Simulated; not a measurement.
# Ir2Ge2O6, r2SCAN +U: a self-consistent calculation at fixed positions

Program: an electronic-structure code (development build), plane waves with its own PAW datasets. The cell is a known structure type with other elements put in, then strained and with its atoms displaced. It was generated, and needn't be a real material.

## Input

Lengths are in Å, energies in eV and positions fractional. Keys for the starting density, mixing and convergence are left out.

```yaml
crystal:
  lattice:
    - [5.166971, 0.094009, 0.070925]
    - [-2.502071, 4.429321, -0.040651]
    - [-2.488819, 1.439399, 4.890955]
  atoms:
    - { symbol: Ir, position: [0.346471, 0.616429, 0.099852], spin: 1.0 }
    - { symbol: Ir, position: [0.57523, 0.306959, 0.900046], spin: -1.0 }
    - { symbol: Ge, position: [0.199436, 0.887375, 0.484299] }
    - { symbol: Ge, position: [0.860765, 0.17134, 0.5313] }
    - { symbol: O, position: [0.558977, 0.825935, 0.725196] }
    - { symbol: O, position: [0.231133, 0.09486, 0.722879] }
    - { symbol: O, position: [0.921916, 0.423406, 0.721326] }
    - { symbol: O, position: [0.448138, 0.233554, 0.255489] }
    - { symbol: O, position: [0.781939, 0.01701, 0.232524] }
    - { symbol: O, position: [0.02767, 0.581829, 0.291034] }
kpoints:
  mp_grid: { grid: [4, 4, 4], shift: [0.5, 0.5, 0.0] }
magnetization:
  spin_polarized: true
scf:
  occupations: { method: fermi_dirac, width: 0.144 }
hamiltonian:
  pseudopotentials: { kind: paw }
  xc: r2scan
  hubbard:
    projectors: all-electron-ortho-atomic
    sites: [{ species: Ir, l: d, u_eff: 1.69 }]
    double_counting: amf
basis:
  ecutwfc: 500
```

## Result

- Free energy: -35904.1468 eV per cell, -3590.4147 eV per atom (its zero depends on the PAW datasets)
- Energy extrapolated to zero smearing: -35904.0904 eV per cell
- Valence electrons: 98
- k-points at the start of the run: 32
- Spin: collinear
- Total spin moment of the cell: about 0.3 μB

Electrons near each atom are the smooth valence density's integral over a sphere (radii in Å: Ir 1.40, Ge 1.40, O 0.95). The spheres may overlap, only waves up to 11 Å⁻¹ are summed, and the values aren't ionic charges. The spin moments are the program's own, from other spheres that don't overlap.

| Atom | Electrons | Spin moment, μB |
|---|---|---|
| Ir 1 | 15.69 | 0.52 |
| Ir 2 | 16.45 | -0.21 |
| Ge 3 | 13.70 | -0.01 |
| Ge 4 | 13.98 | 0.00 |
| O 5 | 5.73 | -0.03 |
| O 6 | 6.02 | -0.02 |
| O 7 | 5.70 | 0.03 |
| O 8 | 5.78 | 0.00 |
| O 9 | 5.67 | 0.05 |
| O 10 | 5.71 | 0.01 |

Long-wave Fourier components of the smooth valence density, as its integral over the cell times exp(-iG·r), in electrons:

| h k l | d, Å | Re | Im |
|---|---|---|---|
| 0 0 1 | 4.927 | -4.76 | 1.06 |
| 1 0 0 | 4.371 | -6.47 | -4.98 |
| 0 1 0 | 4.286 | 2.98 | -9.72 |
| 1 -1 -1 | 4.191 | -1.42 | 0.81 |
| 1 0 -1 | 3.832 | -16.9 | 1.44 |
| 1 -1 0 | 3.825 | -16.3 | -0.24 |
| 0 1 1 | 3.822 | -10.8 | 3.10 |
| 1 0 1 | 2.899 | -27.7 | -1.81 |
| 0 1 -1 | 2.853 | -27.4 | -3.34 |
| 1 -1 -2 | 2.796 | -27.6 | 0.44 |
| 1 1 0 | 2.624 | 20.1 | 1.93 |
| 2 -1 -1 | 2.582 | 23.1 | 0.88 |
| 1 -2 -1 | 2.543 | 22.1 | -4.23 |
| 1 -1 1 | 2.483 | 11.1 | 1.19 |

This state isn't known to be the ground state.
